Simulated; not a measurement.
# Rb4Te4Ta2, PBE0: a self-consistent calculation at fixed positions

Program: an electronic-structure code (development build), plane waves with its own PAW datasets. The cell is a known structure type with other elements put in, at an estimated volume. It was generated, and needn't be a real material.

## Input

Lengths are in Å, energies in eV and positions fractional. Keys for the starting density, mixing and convergence are left out.

```yaml
crystal:
  lattice:
    - [0.0, 0.0, 6.731171]
    - [7.527771, 0.0, 0.0]
    - [3.763886, 7.019401, -3.365586]
  atoms:
    - { symbol: Rb, position: [0.14753, 0.19177, 0.29506] }
    - { symbol: Rb, position: [0.85247, 0.80823, 0.70494] }
    - { symbol: Rb, position: [0.35247, 0.48683, 0.70494] }
    - { symbol: Rb, position: [0.64753, 0.51317, 0.29506] }
    - { symbol: Te, position: [0.89752, 0.29268, 0.79504] }
    - { symbol: Te, position: [0.10248, 0.70732, 0.20496] }
    - { symbol: Te, position: [0.60248, 0.08772, 0.20496] }
    - { symbol: Te, position: [0.39752, 0.91228, 0.79504] }
    - { symbol: Ta, position: [0.25, 0.0, 0.0] }
    - { symbol: Ta, position: [0.75, 0.0, 0.0] }
kpoints:
  mp_grid: { grid: [2, 2, 2], shift: [0, 0, 0] }
magnetization:
  spin_polarized: false
scf:
  occupations: { method: fermi_dirac, width: 0.0249 }
hamiltonian:
  pseudopotentials: { kind: paw }
  xc: pbe0
basis:
  ecutwfc: 420
```

## Result

The hybrid ran on the mesh above. Its free energy and density were then corrected to a 3×3×3 mesh, by adding the change that a PBE run showed between the two meshes.

- Free energy: -60877.4308 eV per cell, -6087.7431 eV per atom (its zero depends on the PAW datasets)
- Valence electrons: 126
- k-points at the start of the run: 5
- Spin: not polarised

Electrons near each atom are the smooth valence density's integral over a sphere (radii in Å: Rb 1.40, Te 1.40, Ta 1.40). The spheres may overlap, only waves up to 11 Å⁻¹ are summed, and the values aren't ionic charges.

| Atom | Electrons |
|---|---|
| Rb 1 | 7.49 |
| Rb 2 | 7.49 |
| Rb 3 | 7.49 |
| Rb 4 | 7.49 |
| Te 5 | 14.34 |
| Te 6 | 14.34 |
| Te 7 | 14.34 |
| Te 8 | 14.34 |
| Ta 9 | 11.31 |
| Ta 10 | 11.31 |

Long-wave Fourier components of the smooth valence density, as its integral over the cell times exp(-iG·r), in electrons:

| h k l | d, Å | Re | Im |
|---|---|---|---|
| 0 0 1 | 7.019 | 30.4 | 0.00 |
| 0 1 0 | 6.634 | 29.6 | 0.00 |
| 0 1 1 | 6.634 | 29.6 | 0.00 |
| 1 1 1 | 4.082 | 23.7 | 0.00 |
| 1 1 -1 | 4.082 | -23.7 | 0.00 |
| 1 -1 0 | 4.082 | -23.7 | 0.00 |
| 1 -1 -2 | 4.082 | 23.7 | 0.00 |
| 0 1 -1 | 3.974 | 22.1 | 0.00 |
| 0 1 2 | 3.974 | 22.1 | 0.00 |
| 0 2 1 | 3.764 | -25.7 | 0.00 |
| 0 0 2 | 3.510 | -37.6 | 0.00 |
| 2 0 -1 | 3.366 | 45.7 | 0.00 |
| 0 2 0 | 3.317 | 8.40 | 0.00 |
| 0 2 2 | 3.317 | 8.40 | 0.00 |

This state isn't known to be the ground state.
